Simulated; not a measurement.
# Fe2O2, r2SCAN: a self-consistent calculation at fixed positions

Program: an electronic-structure code (development build), plane waves with its own PAW datasets. The cell is a known structure type with other elements put in, at an estimated volume. It was generated, and needn't be a real material.

## Input

Lengths are in Å, energies in eV and positions fractional. Keys for the starting density, mixing and convergence are left out.

```yaml
crystal:
  lattice:
    - [4.35847406, 2.17923703, 2.17923703]
    - [2.17923703, 4.35847406, 2.17923703]
    - [2.17923703, 2.17923703, 4.35847406]
  atoms:
    - { symbol: Fe, position: [0.0, 0.0, 0.0], spin: 4.0 }
    - { symbol: Fe, position: [0.5, 0.5, 0.5], spin: 4.0 }
    - { symbol: O, position: [0.25, 0.25, 0.25] }
    - { symbol: O, position: [0.75, 0.75, 0.75] }
kpoints:
  mp_grid: { grid: [7, 7, 7], shift: [0.5, 0.5, 0.5] }
magnetization:
  spin_polarized: true
scf:
  occupations: { method: fermi_dirac }
hamiltonian:
  pseudopotentials: { kind: paw }
  xc: r2scan
basis:
  ecutwfc: 500
```

## Result

- Free energy: -10108.5840 eV per cell, -2527.1460 eV per atom (its zero depends on the PAW datasets)
- Energy extrapolated to zero smearing: -10108.5486 eV per cell
- Valence electrons: 44
- k-points at the start of the run: 44
- Spin: collinear
- Total spin moment of the cell: about 8.0 μB

Electrons near each atom are the smooth valence density's integral over a sphere (radii in Å: Fe 1.40, O 0.95). The spheres may overlap, only waves up to 11 Å⁻¹ are summed, and the values aren't ionic charges. The spin moments are the program's own, from other spheres that don't overlap.

| Atom | Electrons | Spin moment, μB |
|---|---|---|
| Fe 1 | 15.32 | 3.54 |
| Fe 2 | 15.32 | 3.54 |
| O 3 | 5.74 | 0.28 |
| O 4 | 5.74 | 0.28 |

Long-wave Fourier components of the smooth valence density, as its integral over the cell times exp(-iG·r), in electrons:

| h k l | d, Å | Re | Im |
|---|---|---|---|
| 0 1 1 | 2.516 | 12.5 | 0.00 |
| 1 0 1 | 2.516 | 12.5 | 0.00 |
| 1 1 0 | 2.516 | 12.5 | 0.00 |
| 2 2 2 | 2.516 | 12.4 | 0.00 |
| 1 1 2 | 2.179 | 25.0 | 0.00 |
| 1 2 1 | 2.179 | 25.0 | 0.00 |
| 2 1 1 | 2.179 | 25.0 | 0.00 |
| 0 1 -1 | 1.541 | 16.4 | 0.00 |
| 1 0 -1 | 1.541 | 16.4 | 0.00 |
| 1 -1 0 | 1.541 | 16.4 | 0.00 |
| 2 3 3 | 1.541 | 16.2 | 0.00 |
| 3 2 3 | 1.541 | 16.2 | 0.00 |
| 3 3 2 | 1.541 | 16.2 | 0.00 |
| 2 0 0 | 1.314 | 7.31 | 0.00 |

This state isn't known to be the ground state.
